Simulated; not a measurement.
# PSe4Na3, PBE: a self-consistent calculation at fixed positions

Program: an electronic-structure code (development build), plane waves with its own PAW datasets. The cell is a known structure type with other elements put in, then strained and with its atoms displaced. It was generated, and needn't be a real material.

## Input

Lengths are in Å, energies in eV and positions fractional. Keys for the starting density, mixing and convergence are left out.

```yaml
crystal:
  lattice:
    - [-3.593502, 3.602854, 3.593378]
    - [3.593415, -3.608616, 3.599053]
    - [3.58562, 3.600735, -3.599139]
  atoms:
    - { symbol: P, position: [0.942104, 0.994887, 0.980074] }
    - { symbol: Se, position: [0.372167, 0.407311, 0.41191] }
    - { symbol: Se, position: [0.616746, 0.011289, 0.9931] }
    - { symbol: Se, position: [0.054806, 0.008375, 0.618442] }
    - { symbol: Se, position: [0.952318, 0.53667, 0.972966] }
    - { symbol: Na, position: [0.965546, 0.518789, 0.468085] }
    - { symbol: Na, position: [0.48337, 0.966103, 0.478128] }
    - { symbol: Na, position: [0.503588, 0.531609, 0.040988] }
kpoints:
  mp_grid: { grid: [4, 4, 4], shift: [0.5, 0.0, 0.5] }
magnetization:
  spin_polarized: false
scf:
  occupations: { method: fermi_dirac }
  lower_state_search: "off"
hamiltonian:
  pseudopotentials: { kind: paw }
  xc: pbe
basis:
  ecutwfc: 420
```

## Result

- Free energy: -27094.8701 eV per cell, -3386.8588 eV per atom (its zero depends on the PAW datasets)
- Energy extrapolated to zero smearing: -27094.8331 eV per cell
- Valence electrons: 96
- k-points at the start of the run: 32
- Spin: not polarised

Electrons near each atom are the smooth valence density's integral over a sphere (radii in Å: P 1.39, Se 1.40, Na 1.40). The spheres may overlap, only waves up to 11 Å⁻¹ are summed, and the values aren't ionic charges.

| Atom | Electrons |
|---|---|
| P 1 | 4.45 |
| Se 2 | 14.84 |
| Se 3 | 15.18 |
| Se 4 | 14.88 |
| Se 5 | 14.82 |
| Na 6 | 8.34 |
| Na 7 | 8.25 |
| Na 8 | 8.25 |

Long-wave Fourier components of the smooth valence density, as the integral over the cell of the density times exp(-iG·r), in electrons:

| h k l | d, Å | Re | Im |
|---|---|---|---|
| 0 1 -1 | 5.094 | -0.72 | -8.41 |
| 1 -1 0 | 5.091 | -0.34 | 1.24 |
| 1 0 0 | 5.086 | 1.64 | 0.91 |
| 1 0 -1 | 5.081 | 0.17 | 8.09 |
| 0 1 0 | 5.081 | -1.98 | -1.92 |
| 0 0 1 | 5.079 | 0.93 | 0.85 |
| 1 -1 1 | 3.602 | -11.5 | 5.37 |
| 1 1 -1 | 3.596 | -16.2 | -1.37 |
| 1 -1 -1 | 3.590 | -20.2 | 4.90 |
| 1 -2 1 | 2.942 | -2.00 | 19.9 |
| 2 -1 0 | 2.939 | -6.66 | -37.5 |
| 0 2 -1 | 2.939 | -2.21 | -21.0 |
| 0 1 -2 | 2.938 | -10.1 | 20.7 |
| 1 1 -2 | 2.937 | -6.79 | 27.6 |

This state isn't known to be the ground state.
